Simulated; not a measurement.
# Se2Yb2, LDA: a self-consistent calculation at fixed positions

Program: an electronic-structure code (development build), plane waves with its own PAW datasets. The cell is a known structure type with other elements put in, at an estimated volume. It was generated, and needn't be a real material.

## Input

Lengths are in Å, energies in eV and positions fractional. Keys for the starting density, mixing and convergence are left out.

```yaml
crystal:
  lattice:
    - [2.835982, 2.835982, 5.671964]
    - [5.671964, 2.835982, 2.835982]
    - [2.835982, 5.671964, 2.835982]
  atoms:
    - { symbol: Se, position: [0.25, 0.25, 0.25] }
    - { symbol: Se, position: [0.75, 0.75, 0.75] }
    - { symbol: Yb, position: [0.0, 0.0, 0.0], spin: 1.0 }
    - { symbol: Yb, position: [0.5, 0.5, 0.5], spin: -1.0 }
kpoints:
  mp_grid: { grid: [5, 5, 5], shift: [0.5, 0.5, 0.5] }
magnetization:
  spin_polarized: true
  magnetic_field: -93.27
scf:
  occupations: { method: cold, width: 0.0586 }
hamiltonian:
  pseudopotentials: { kind: paw }
  xc: lda
basis:
  ecutwfc: 420
```

## Result

- Free energy: -37896.0508 eV per cell, -9474.0127 eV per atom (its zero depends on the PAW datasets)
- Energy extrapolated to zero smearing: -37896.0577 eV per cell
- Valence electrons: 80
- k-points at the start of the run: 19
- Spin: collinear
- Total spin moment of the cell: about -0.1 μB

Electrons near each atom are the smooth valence density's integral over a sphere (radii in Å: Se 1.40, Yb 1.40). The spheres may overlap, only waves up to 11 Å⁻¹ are summed, and the values aren't ionic charges. The spin moments are the program's own, from other spheres that don't overlap.

| Atom | Electrons | Spin moment, μB |
|---|---|---|
| Se 1 | 15.18 | 0.00 |
| Se 2 | 15.18 | 0.00 |
| Yb 3 | 22.17 | -0.06 |
| Yb 4 | 22.16 | -0.04 |

Long-wave Fourier components of the smooth valence density, as its integral over the cell times exp(-iG·r), in electrons:

| h k l | d, Å | Re | Im |
|---|---|---|---|
| 0 1 1 | 3.275 | 11.5 | 0.00 |
| 1 0 1 | 3.275 | 11.5 | 0.00 |
| 1 1 0 | 3.275 | 11.5 | 0.00 |
| 2 2 2 | 3.275 | 11.5 | 0.00 |
| 1 1 2 | 2.836 | 52.9 | 0.00 |
| 1 2 1 | 2.836 | 52.9 | 0.00 |
| 2 1 1 | 2.836 | 52.9 | 0.00 |
| 2 3 3 | 2.005 | 39.5 | 0.00 |
| 3 3 2 | 2.005 | 39.5 | 0.00 |
| 0 1 -1 | 2.005 | 39.5 | 0.00 |
| 1 0 -1 | 2.005 | 39.5 | 0.00 |
| 1 -1 0 | 2.005 | 39.5 | 0.00 |
| 3 2 3 | 2.005 | 39.5 | 0.00 |
| 3 3 4 | 1.710 | 6.62 | 0.00 |

This state isn't known to be the ground state.
